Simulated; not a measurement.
# W2Al2B, r2SCAN: a self-consistent calculation at fixed positions

Program: an electronic-structure code (development build), plane waves with its own PAW datasets. The cell is a crystal's, with a point defect. It was generated, and needn't be a real material.

## Input

Lengths are in Å, energies in eV and positions fractional. Keys for the starting density, mixing and convergence are left out.

```yaml
crystal:
  lattice:
    - [3.193176, -0.014545, 0.022673]
    - [1.628176, -6.843397, 0.013511]
    - [-0.021968, 0.00097, -3.080673]
  atoms:
    - { symbol: W, position: [0.930809, 0.159216, 0.771523] }
    - { symbol: W, position: [0.119428, 0.813178, 0.271607] }
    - { symbol: Al, position: [0.299084, 0.39119, 0.23294] }
    - { symbol: Al, position: [0.698256, 0.594501, 0.744956] }
    - { symbol: B, position: [0.490011, 0.928611, 0.739753] }
kpoints:
  mp_grid: { grid: [6, 3, 6], shift: [0.5, 0.0, 0.0] }
magnetization:
  spin_polarized: false
scf:
  occupations: { method: fermi_dirac }
  lower_state_search: "off"
hamiltonian:
  pseudopotentials: { kind: paw }
  xc: r2scan
basis:
  ecutwfc: 500
```

## Result

- Free energy: -22031.4969 eV per cell, -4406.2994 eV per atom (its zero depends on the PAW datasets)
- Energy extrapolated to zero smearing: -22031.4466 eV per cell
- Valence electrons: 37
- k-points at the start of the run: 54
- Spin: not polarised

Electrons near each atom are the smooth valence density's integral over a sphere (radii in Å: W 1.40, Al 1.40, B 1.15). The spheres may overlap, only waves up to 11 Å⁻¹ are summed, and the values aren't ionic charges.

| Atom | Electrons |
|---|---|
| W 1 | 12.57 |
| W 2 | 12.76 |
| Al 3 | 2.52 |
| Al 4 | 2.69 |
| B 5 | 3.24 |

Long-wave Fourier components of the smooth valence density, as its integral over the cell times exp(-iG·r), in electrons:

| h k l | d, Å | Re | Im |
|---|---|---|---|
| 0 1 0 | 6.836 | 10.1 | 1.95 |
| 0 2 0 | 3.418 | -7.85 | -0.28 |
| 1 1 0 | 3.115 | 11.8 | -1.78 |
| 1 0 0 | 3.103 | 10.6 | -2.16 |
| 0 0 1 | 3.080 | -0.07 | 1.44 |
| 0 1 -1 | 2.809 | -10.9 | -3.85 |
| 0 1 1 | 2.808 | 10.9 | 0.39 |
| 1 2 0 | 2.626 | -0.38 | -0.85 |
| 1 -1 0 | 2.604 | -2.02 | 0.67 |
| 0 2 -1 | 2.289 | -7.20 | -3.05 |
| 0 2 1 | 2.288 | 7.49 | 0.81 |
| 0 3 0 | 2.279 | -9.06 | -1.78 |
| 1 1 -1 | 2.206 | -4.71 | 0.38 |
| 1 0 -1 | 2.201 | 5.10 | 0.61 |

This state isn't known to be the ground state.
